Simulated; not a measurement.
# S6As3Sn, PBE: a self-consistent calculation at fixed positions

Program: an electronic-structure code (development build), plane waves with its own PAW datasets. The system is an isolated atom, molecule or cluster in a periodic box.

## Input

Lengths are in Å, energies in eV and positions fractional. Keys for the starting density, mixing and convergence are left out.

```yaml
crystal:
  lattice:
    - [14.422992, 0.0, 0.0]
    - [0.0, 16.661513, 0.0]
    - [0.0, 0.0, 18.66943]
  atoms:
    - { symbol: S, position: [0.516535206, 0.550253451, 0.454215446] }
    - { symbol: As, position: [0.398623792, 0.550547666, 0.37594154] }
    - { symbol: S, position: [0.480592382, 0.501381868, 0.286846921] }
    - { symbol: S, position: [0.411364414, 0.678584501, 0.347124299] }
    - { symbol: Sn, position: [0.47110999, 0.464835888, 0.560047297] }
    - { symbol: S, position: [0.579688215, 0.559393022, 0.623189212] }
    - { symbol: S, position: [0.3713008, 0.36682258, 0.488256377] }
    - { symbol: As, position: [0.452184112, 0.321415499, 0.398876436] }
    - { symbol: S, position: [0.6286992, 0.396924436, 0.527617726] }
    - { symbol: As, position: [0.49849901, 0.610317322, 0.713153079] }
kpoints:
  mp_grid: { grid: [1, 1, 1], shift: [0.0, 0.0, 0.0] }
magnetization:
  spin_polarized: false
scf:
  occupations: { method: gaussian, width: 0.1224 }
  lower_state_search: "off"
hamiltonian:
  pseudopotentials: { kind: paw }
  xc: pbe
total_charge: -1
basis:
  ecutwfc: 420
```

## Result

- Free energy: -26002.4640 eV per cell, -2600.2464 eV per atom (its zero depends on the PAW datasets)
- Energy extrapolated to zero smearing: -26002.3882 eV per cell
- Valence electrons: 96
- k-points at the start of the run: 1
- Spin: not polarised

Electrons near each atom are the smooth valence density's integral over a sphere (radii in Å: S 1.32, As 1.40, Sn 1.40). The spheres may overlap, only waves up to 11 Å⁻¹ are summed, and the values aren't ionic charges.

| Atom | Electrons |
|---|---|
| S 1 | 5.25 |
| As 2 | 14.28 |
| S 3 | 5.15 |
| S 4 | 5.16 |
| Sn 5 | 12.26 |
| S 6 | 5.20 |
| S 7 | 5.28 |
| As 8 | 13.73 |
| S 9 | 5.01 |
| As 10 | 13.79 |

Long-wave Fourier components of the smooth valence density, as its integral over the cell times exp(-iG·r), in electrons:

| h k l | d, Å | Re | Im |
|---|---|---|---|
| 0 0 1 | 18.669 | -65.3 | -7.51 |
| 0 1 0 | 16.662 | -73.6 | -0.72 |
| 1 0 0 | 14.423 | -83.9 | -15.9 |
| 0 1 1 | 12.431 | 41.2 | 12.3 |
| 0 1 -1 | 12.431 | 58.8 | 6.58 |
| 1 0 1 | 11.414 | 42.3 | 15.9 |
| 1 0 -1 | 11.414 | 69.5 | 6.27 |
| 1 1 0 | 10.905 | 64.0 | 10.3 |
| 1 -1 0 | 10.905 | 65.0 | 11.1 |
| 1 1 1 | 9.416 | -22.1 | -17.8 |
| 1 1 -1 | 9.416 | -60.8 | -11.9 |
| 1 -1 1 | 9.416 | -44.0 | 1.16 |
| 1 -1 -1 | 9.416 | -44.7 | -0.66 |
| 0 0 2 | 9.335 | 9.64 | 16.7 |

This state isn't known to be the ground state.
